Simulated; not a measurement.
# CoGe, HSE06: a self-consistent calculation at fixed positions

Program: an electronic-structure code (development build), plane waves with its own PAW datasets. The cell is a known structure type with other elements put in, at an estimated volume. It was generated, and needn't be a real material.

## Input

Lengths are in Å, energies in eV and positions fractional. Keys for the starting density, mixing and convergence are left out.

```yaml
crystal:
  lattice:
    - [2.988655, 0.0, 0.0]
    - [0.0, 2.988655, 0.0]
    - [0.0, 0.0, 2.988655]
  atoms:
    - { symbol: Co, position: [0.5, 0.5, 0.5] }
    - { symbol: Ge, position: [0.0, 0.0, 0.0] }
kpoints:
  mp_grid: { grid: [4, 4, 4], shift: [0, 0, 0] }
magnetization:
  spin_polarized: false
scf:
  occupations: { method: fermi_dirac }
hamiltonian:
  pseudopotentials: { kind: paw }
  xc: hse06
basis:
  ecutwfc: 420
```

## Result

The hybrid ran on the mesh above. Its free energy and density were then corrected to a 6×6×6 mesh, by adding the change that a PBE run showed between the two meshes.

- Free energy: -9419.0277 eV per cell, -4709.5139 eV per atom (its zero depends on the PAW datasets)
- Valence electrons: 31
- k-points at the start of the run: 10
- Spin: not polarised

Electrons near each atom are the smooth valence density's integral over a sphere (radii in Å: Co 1.39, Ge 1.40). The spheres may overlap, only waves up to 11 Å⁻¹ are summed, and the values aren't ionic charges.

| Atom | Electrons |
|---|---|
| Co 1 | 16.95 |
| Ge 2 | 13.14 |

Long-wave Fourier components of the smooth valence density, as its integral over the cell times exp(-iG·r), in electrons:

| h k l | d, Å | Re | Im |
|---|---|---|---|
| 0 0 1 | 2.989 | -3.06 | 0.00 |
| 0 1 0 | 2.989 | -3.06 | 0.00 |
| 1 0 0 | 2.989 | -3.06 | 0.00 |
| 0 1 1 | 2.113 | 17.7 | 0.00 |
| 0 1 -1 | 2.113 | 17.7 | 0.00 |
| 1 0 1 | 2.113 | 17.7 | 0.00 |
| 1 0 -1 | 2.113 | 17.7 | 0.00 |
| 1 1 0 | 2.113 | 17.7 | 0.00 |
| 1 -1 0 | 2.113 | 17.7 | 0.00 |
| 1 1 1 | 1.726 | -1.92 | 0.00 |
| 1 1 -1 | 1.726 | -1.92 | 0.00 |
| 1 -1 1 | 1.726 | -1.92 | 0.00 |
| 1 -1 -1 | 1.726 | -1.92 | 0.00 |
| 0 0 2 | 1.494 | 12.7 | 0.00 |

This state isn't known to be the ground state.
